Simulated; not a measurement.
# Mn4Mg2In2, LDA: a self-consistent calculation at fixed positions

Program: an electronic-structure code (development build), plane waves with its own PAW datasets. The cell is a known structure type with other elements put in, at an estimated volume. It was generated, and needn't be a real material.

## Input

Lengths are in Å, energies in eV and positions fractional. Keys for the starting density, mixing and convergence are left out.

```yaml
crystal:
  lattice:
    - [4.645598, 0.0, 0.0]
    - [-2.322799, 4.02321, 0.0]
    - [0.0, 0.0, 9.289172]
  atoms:
    - { symbol: Mn, position: [0.3333, 0.6667, 0.5797] }
    - { symbol: Mn, position: [0.6666, 0.3333, 0.0797] }
    - { symbol: Mn, position: [0.3333, 0.6667, 0.9203] }
    - { symbol: Mn, position: [0.6667, 0.3334, 0.4203] }
    - { symbol: Mg, position: [0.0, 0.0, 0.25] }
    - { symbol: Mg, position: [0.0, 0.0, 0.75] }
    - { symbol: In, position: [0.3333, 0.6667, 0.25] }
    - { symbol: In, position: [0.6666, 0.3333, 0.75] }
kpoints:
  mp_grid: { grid: [5, 5, 2], shift: [0.0, 0.0, 0.0] }
magnetization:
  spin_polarized: false
scf:
  occupations: { method: fermi_dirac }
  lower_state_search: "off"
hamiltonian:
  pseudopotentials: { kind: paw }
  xc: lda
basis:
  ecutwfc: 420
```

## Result

- Free energy: -30070.6622 eV per cell, -3758.8328 eV per atom (its zero depends on the PAW datasets)
- Energy extrapolated to zero smearing: -30070.3264 eV per cell
- Valence electrons: 106
- k-points at the start of the run: 26
- Spin: not polarised

Electrons near each atom are the smooth valence density's integral over a sphere (radii in Å: Mn 1.40, Mg 1.40, In 1.40). The spheres may overlap, only waves up to 11 Å⁻¹ are summed, and the values aren't ionic charges.

| Atom | Electrons |
|---|---|
| Mn 1 | 13.95 |
| Mn 2 | 13.95 |
| Mn 3 | 13.95 |
| Mn 4 | 13.95 |
| Mg 5 | 8.98 |
| Mg 6 | 8.98 |
| In 7 | 11.59 |
| In 8 | 11.59 |

Long-wave Fourier components of the smooth valence density, as its integral over the cell times exp(-iG·r), in electrons:

| h k l | d, Å | Re | Im |
|---|---|---|---|
| 0 0 2 | 4.645 | -9.52 | 0.00 |
| 0 1 0 | 4.023 | -17.5 | 0.00 |
| 1 0 0 | 4.023 | -17.5 | -0.01 |
| 1 -1 0 | 4.023 | -17.5 | -0.01 |
| 0 1 1 | 3.692 | -3.93 | 0.00 |
| 0 1 -1 | 3.692 | 3.94 | -0.01 |
| 1 0 1 | 3.692 | 3.94 | -0.01 |
| 1 0 -1 | 3.692 | -3.95 | 0.00 |
| 1 -1 1 | 3.692 | -3.94 | 0.00 |
| 1 -1 -1 | 3.692 | 3.94 | 0.00 |
| 0 1 2 | 3.041 | -17.8 | 0.00 |
| 0 1 -2 | 3.041 | -17.7 | 0.01 |
| 1 0 2 | 3.041 | -17.7 | 0.01 |
| 1 0 -2 | 3.041 | -17.7 | 0.00 |

This state isn't known to be the ground state.
